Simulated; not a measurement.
# Se3Ce4O4, r2SCAN: a self-consistent calculation at fixed positions

Program: an electronic-structure code (development build), plane waves with its own PAW datasets. The cell is a crystal's, with a point defect. It was generated, and needn't be a real material.

## Input

Lengths are in Å, energies in eV and positions fractional. Keys for the starting density, mixing and convergence are left out.

```yaml
crystal:
  lattice:
    - [-8.413603, 0.015881, 0.002574]
    - [0.007552, -3.990511, 0.000422]
    - [-0.005736, 1.99458, 6.437391]
  atoms:
    - { symbol: Se, position: [0.004425, 0.007628, 0.979879] }
    - { symbol: Ce, position: [0.503138, 0.014013, 0.024237] }
    - { symbol: Ce, position: [0.764181, 0.702665, 0.368583] }
    - { symbol: Ce, position: [0.237772, 0.664433, 0.365676] }
    - { symbol: Se, position: [0.635427, 0.357495, 0.706889] }
    - { symbol: Se, position: [0.354946, 0.361015, 0.711714] }
    - { symbol: Ce, position: [0.998059, 0.321398, 0.629398] }
    - { symbol: O, position: [0.758338, 0.092179, 0.17546] }
    - { symbol: O, position: [0.240591, 0.086335, 0.175635] }
    - { symbol: O, position: [0.004377, 0.590229, 0.166221] }
    - { symbol: O, position: [0.507504, 0.635473, 0.243435] }
kpoints:
  mp_grid: { grid: [2, 5, 3], shift: [0.5, 0.0, 0.0] }
magnetization:
  spin_polarized: false
scf:
  occupations: { method: fermi_dirac }
  lower_state_search: standard
hamiltonian:
  pseudopotentials: { kind: paw }
  xc: r2scan
basis:
  ecutwfc: 500
```

## Result

- Free energy: -45078.3942 eV per cell, -4098.0358 eV per atom (its zero depends on the PAW datasets)
- Energy extrapolated to zero smearing: -45078.0607 eV per cell
- Valence electrons: 120
- k-points at the start of the run: 15
- Spin: not polarised

Electrons near each atom are the smooth valence density's integral over a sphere (radii in Å: Se 1.40, Ce 1.40, O 0.95). The spheres may overlap, only waves up to 11 Å⁻¹ are summed, and the values aren't ionic charges.

| Atom | Electrons |
|---|---|
| Se 1 | 14.83 |
| Ce 2 | 9.30 |
| Ce 3 | 9.41 |
| Ce 4 | 9.41 |
| Se 5 | 15.22 |
| Se 6 | 15.22 |
| Ce 7 | 9.45 |
| O 8 | 5.66 |
| O 9 | 5.66 |
| O 10 | 5.57 |
| O 11 | 5.70 |

Long-wave Fourier components of the smooth valence density, as its integral over the cell times exp(-iG·r), in electrons:

| h k l | d, Å | Re | Im |
|---|---|---|---|
| 1 0 0 | 8.414 | -1.66 | -0.56 |
| 0 0 1 | 6.438 | 5.50 | 0.83 |
| 1 0 1 | 5.114 | 6.86 | -9.35 |
| 1 0 -1 | 5.111 | 5.60 | 8.10 |
| 2 0 0 | 4.207 | 8.07 | -1.82 |
| 0 1 0 | 3.812 | -3.92 | -13.3 |
| 0 1 -1 | 3.811 | -3.23 | 12.4 |
| 2 0 1 | 3.522 | 19.9 | 7.59 |
| 2 0 -1 | 3.521 | 21.0 | -9.28 |
| 1 -1 1 | 3.477 | 12.5 | 8.23 |
| 1 -1 0 | 3.477 | 13.2 | -4.85 |
| 1 1 0 | 3.468 | 11.9 | 7.53 |
| 1 1 -1 | 3.467 | 12.3 | -10.3 |
| 0 0 2 | 3.219 | -18.1 | -16.7 |

This state isn't known to be the ground state.
